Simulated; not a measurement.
# NaNbO3, PBE0: a self-consistent calculation at fixed positions

Program: an electronic-structure code (development build), plane waves with its own PAW datasets. The cell is strained, with displaced atoms. It was generated, and needn't be a real material.

## Input

Lengths are in Å, energies in eV and positions fractional. Keys for the starting density, mixing and convergence are left out.

```yaml
crystal:
  lattice:
    - [3.940058, 0.051397, -0.004728]
    - [0.051397, 3.920559, -0.106574]
    - [-0.004728, -0.106574, 4.049185]
  atoms:
    - { symbol: Na, position: [0.013594, 0.014809, 0.972662] }
    - { symbol: Nb, position: [0.51063, 0.481492, 0.48603], spin: 1.0 }
    - { symbol: O, position: [0.52634, 0.536431, 0.014091] }
    - { symbol: O, position: [0.943958, 0.54475, 0.49975] }
    - { symbol: O, position: [0.492984, 0.976667, 0.523291] }
kpoints:
  mp_grid: { grid: [3, 3, 3], shift: [0, 0, 0] }
magnetization:
  spin_polarized: true
scf:
  occupations: { method: fermi_dirac }
hamiltonian:
  pseudopotentials: { kind: paw }
  xc: pbe0
basis:
  ecutwfc: 420
```

## Result

The hybrid ran on the mesh above. Its free energy and density were then corrected to a 5×5×5 mesh, by adding the change that a PBE run showed between the two meshes.

- Free energy: -7746.7669 eV per cell, -1549.3534 eV per atom (its zero depends on the PAW datasets)
- Valence electrons: 40
- k-points at the start of the run: 14
- Spin: collinear, with every site's spin moment under 0.01 μB

Electrons near each atom are the smooth valence density's integral over a sphere (radii in Å: Na 1.40, Nb 1.40, O 0.95). The spheres may overlap, only waves up to 11 Å⁻¹ are summed, and the values aren't ionic charges.

| Atom | Electrons |
|---|---|
| Na 1 | 8.20 |
| Nb 2 | 12.31 |
| O 3 | 5.77 |
| O 4 | 5.89 |
| O 5 | 5.82 |

Long-wave Fourier components of the smooth valence density, as the integral over the cell of the density times exp(-iG·r), in electrons:

| h k l | d, Å | Re | Im |
|---|---|---|---|
| 0 0 1 | 4.045 | -6.37 | 0.81 |
| 1 0 0 | 3.939 | -6.53 | 2.40 |
| 0 1 0 | 3.915 | -5.84 | 1.75 |
| 0 1 -1 | 2.892 | 8.17 | -3.46 |
| 1 0 -1 | 2.824 | 8.16 | -3.01 |
| 1 0 1 | 2.820 | 8.61 | -0.18 |
| 1 1 0 | 2.814 | 7.87 | -3.71 |
| 1 -1 0 | 2.741 | 8.78 | -2.93 |
| 0 1 1 | 2.741 | 7.95 | 1.92 |
| 1 1 -1 | 2.354 | 11.5 | -1.39 |
| 1 -1 1 | 2.309 | 11.2 | 2.70 |
| 1 1 1 | 2.268 | 11.5 | -1.86 |
| 1 -1 -1 | 2.232 | 11.1 | 3.08 |
| 0 0 2 | 2.022 | 18.0 | 1.03 |

This state isn't known to be the ground state.
